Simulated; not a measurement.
# RuLu, a composed functional: a self-consistent calculation at fixed positions

Program: an electronic-structure code (development build), plane waves with its own PAW datasets. The cell is a known structure type with other elements put in, at an estimated volume. It was generated, and needn't be a real material.

## Input

Lengths are in Å, energies in eV and positions fractional. Keys for the starting density, mixing and convergence are left out.

```yaml
crystal:
  lattice:
    - [3.349225, 0.0, 0.0]
    - [0.0, 3.349225, 0.0]
    - [0.0, 0.0, 3.349225]
  atoms:
    - { symbol: Ru, position: [0.5, 0.5, 0.5] }
    - { symbol: Lu, position: [0.0, 0.0, 0.0] }
kpoints:
  mp_grid: { grid: [5, 5, 5], shift: [0.5, 0.5, 0.5] }
magnetization:
  spin_polarized: false
scf:
  occupations: { method: gaussian, width: 0.0293 }
  lower_state_search: "off"
hamiltonian:
  pseudopotentials: { kind: paw }
  xc: { exchange: r2scan, correlation: pbe }
basis:
  ecutwfc: 500
```

## Result

- Free energy: -20632.5084 eV per cell, -10316.2542 eV per atom (its zero depends on the PAW datasets)
- Energy extrapolated to zero smearing: -20632.5083 eV per cell
- Valence electrons: 41
- k-points at the start of the run: 10
- Spin: not polarised

Electrons near each atom are the smooth valence density's integral over a sphere (radii in Å: Ru 1.40, Lu 1.40). The spheres may overlap, only waves up to 11 Å⁻¹ are summed, and the values aren't ionic charges.

| Atom | Electrons |
|---|---|
| Ru 1 | 15.18 |
| Lu 2 | 23.07 |

Long-wave Fourier components of the smooth valence density, as its integral over the cell times exp(-iG·r), in electrons:

| h k l | d, Å | Re | Im |
|---|---|---|---|
| 0 0 1 | 3.349 | 7.61 | 0.00 |
| 0 1 0 | 3.349 | 7.61 | 0.00 |
| 1 0 0 | 3.349 | 7.61 | 0.00 |
| 0 1 1 | 2.368 | 22.1 | 0.00 |
| 0 1 -1 | 2.368 | 22.1 | 0.00 |
| 1 0 1 | 2.368 | 22.1 | 0.00 |
| 1 0 -1 | 2.368 | 22.1 | 0.00 |
| 1 1 0 | 2.368 | 22.1 | 0.00 |
| 1 -1 0 | 2.368 | 22.1 | 0.00 |
| 1 1 1 | 1.934 | 6.72 | 0.00 |
| 1 1 -1 | 1.934 | 6.72 | 0.00 |
| 1 -1 1 | 1.934 | 6.72 | 0.00 |
| 1 -1 -1 | 1.934 | 6.72 | 0.00 |
| 0 0 2 | 1.675 | 14.1 | 0.00 |

This state isn't known to be the ground state.
